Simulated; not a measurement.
# P6In6, BLYP: a self-consistent calculation at fixed positions

Program: an electronic-structure code (development build), plane waves with its own PAW datasets. The cell is a slab in vacuum. It was generated, and needn't be a real material.

## Input

Lengths are in Å, energies in eV and positions fractional. Keys for the starting density, mixing and convergence are left out.

```yaml
crystal:
  lattice:
    - [4.0585, 0.0, 0.0]
    - [2.038257, -3.532679, 0.0]
    - [0.0, 0.0, 34.50541102]
  atoms:
    - { symbol: P, position: [0.467525, 0.470254, 0.27646227] }
    - { symbol: P, position: [0.807524, 0.702105, 0.36797228] }
    - { symbol: P, position: [0.142116, 0.187669, 0.47313517] }
    - { symbol: P, position: [0.477269, 0.429998, 0.55288434] }
    - { symbol: P, position: [0.928141, 0.753628, 0.64575779] }
    - { symbol: P, position: [0.236075, 0.971017, 0.75366183] }
    - { symbol: In, position: [0.092071, 0.071439, 0.24633818] }
    - { symbol: In, position: [0.441075, 0.459892, 0.34952512] }
    - { symbol: In, position: [0.871182, 0.752349, 0.43094734] }
    - { symbol: In, position: [0.038071, 0.154854, 0.53607667] }
    - { symbol: In, position: [0.533894, 0.250312, 0.61802581] }
    - { symbol: In, position: [0.850217, 0.727644, 0.71678849] }
kpoints:
  mp_grid: { grid: [5, 5, 1], shift: [0.5, 0.5, 0.0] }
magnetization:
  spin_polarized: false
scf:
  occupations: { method: fermi_dirac }
  lower_state_search: "off"
hamiltonian:
  pseudopotentials: { kind: paw }
  xc: blyp
efield:
  axis: 3
  dipole_correction: true
basis:
  ecutwfc: 420
```

## Result

- Free energy: -38234.1548 eV per cell, -3186.1796 eV per atom (its zero depends on the PAW datasets)
- Energy extrapolated to zero smearing: -38234.0451 eV per cell
- Valence electrons: 108
- k-points at the start of the run: 13
- Spin: not polarised

Electrons near each atom are the smooth valence density's integral over a sphere (radii in Å: P 1.39, In 1.40). The spheres may overlap, only waves up to 11 Å⁻¹ are summed, and the values aren't ionic charges.

| Atom | Electrons |
|---|---|
| P 1 | 4.63 |
| P 2 | 5.08 |
| P 3 | 4.66 |
| P 4 | 5.16 |
| P 5 | 4.97 |
| P 6 | 4.21 |
| In 7 | 11.54 |
| In 8 | 11.82 |
| In 9 | 11.68 |
| In 10 | 12.10 |
| In 11 | 11.97 |
| In 12 | 11.54 |

Long-wave Fourier components of the smooth valence density, as its integral over the cell times exp(-iG·r), in electrons:

| h k l | d, Å | Re | Im |
|---|---|---|---|
| 0 0 1 | 34.505 | -60.4 | -3.42 |
| 0 0 2 | 17.253 | -10.3 | -1.62 |
| 0 0 3 | 11.502 | 16.1 | 4.35 |
| 0 0 4 | 8.626 | 8.29 | -0.11 |
| 0 0 5 | 6.901 | 0.22 | 2.11 |
| 0 0 6 | 5.751 | -16.8 | -9.85 |
| 0 0 7 | 4.929 | 1.72 | 4.98 |
| 0 0 8 | 4.313 | 15.1 | 7.91 |
| 0 0 9 | 3.834 | 1.34 | -1.05 |
| 0 1 0 | 3.533 | 1.14 | -2.93 |
| 1 1 0 | 3.523 | 2.81 | 8.20 |
| 1 0 0 | 3.515 | 9.99 | 3.43 |
| 0 1 1 | 3.514 | -1.44 | 8.38 |
| 0 1 -1 | 3.514 | 6.55 | 1.70 |

This state isn't known to be the ground state.
